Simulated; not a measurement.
# Mo2SO2, r2SCAN: a self-consistent calculation at fixed positions

Program: an electronic-structure code (development build), plane waves with its own PAW datasets. The cell is a known structure type with other elements put in, then strained and with its atoms displaced. It was generated, and needn't be a real material.

## Input

Lengths are in Å, energies in eV and positions fractional. Keys for the starting density, mixing and convergence are left out.

```yaml
crystal:
  lattice:
    - [1.750511, 3.16193, 0.004429]
    - [-1.761081, 3.168033, 0.014704]
    - [-0.017764, 0.019096, 6.158421]
  atoms:
    - { symbol: Mo, position: [0.410894, 0.30751, 0.252991] }
    - { symbol: Mo, position: [0.687027, 0.732384, 0.718917] }
    - { symbol: S, position: [0.096446, 0.994783, 0.967544] }
    - { symbol: O, position: [0.250297, 0.267723, 0.63832] }
    - { symbol: O, position: [0.676733, 0.667226, 0.392647] }
kpoints:
  mp_grid: { grid: [6, 6, 3], shift: [0.0, 0.5, 0.0] }
magnetization:
  spin_polarized: false
scf:
  occupations: { method: fermi_dirac }
  lower_state_search: "off"
hamiltonian:
  pseudopotentials: { kind: paw }
  xc: r2scan
basis:
  ecutwfc: 500
```

## Result

- Free energy: -11975.3594 eV per cell, -2395.0719 eV per atom (its zero depends on the PAW datasets)
- Energy extrapolated to zero smearing: -11975.2699 eV per cell
- Valence electrons: 46
- k-points at the start of the run: 54
- Spin: not polarised

Electrons near each atom are the smooth valence density's integral over a sphere (radii in Å: Mo 1.40, S 1.32, O 0.95). The spheres may overlap, only waves up to 11 Å⁻¹ are summed, and the values aren't ionic charges.

| Atom | Electrons |
|---|---|
| Mo 1 | 12.33 |
| Mo 2 | 13.33 |
| S 3 | 5.56 |
| O 4 | 5.90 |
| O 5 | 5.72 |

Long-wave Fourier components of the smooth valence density, as its integral over the cell times exp(-iG·r), in electrons:

| h k l | d, Å | Re | Im |
|---|---|---|---|
| 0 0 1 | 6.158 | -5.67 | 1.52 |
| 1 1 0 | 3.165 | -13.3 | -0.80 |
| 0 0 2 | 3.079 | -12.4 | -1.64 |
| 0 1 0 | 3.075 | -3.62 | 0.00 |
| 1 0 0 | 3.066 | -9.42 | 1.03 |
| 1 1 1 | 2.822 | 15.8 | -4.25 |
| 1 1 -1 | 2.808 | -0.33 | 7.80 |
| 0 1 1 | 2.760 | -3.67 | 1.87 |
| 1 0 -1 | 2.747 | 7.98 | -7.40 |
| 1 0 1 | 2.743 | -0.34 | 2.13 |
| 0 1 -1 | 2.742 | 12.1 | -4.39 |
| 1 1 2 | 2.214 | 8.58 | -0.47 |
| 1 1 -2 | 2.200 | 4.00 | -7.79 |
| 0 1 2 | 2.185 | -1.04 | 0.69 |

This state isn't known to be the ground state.
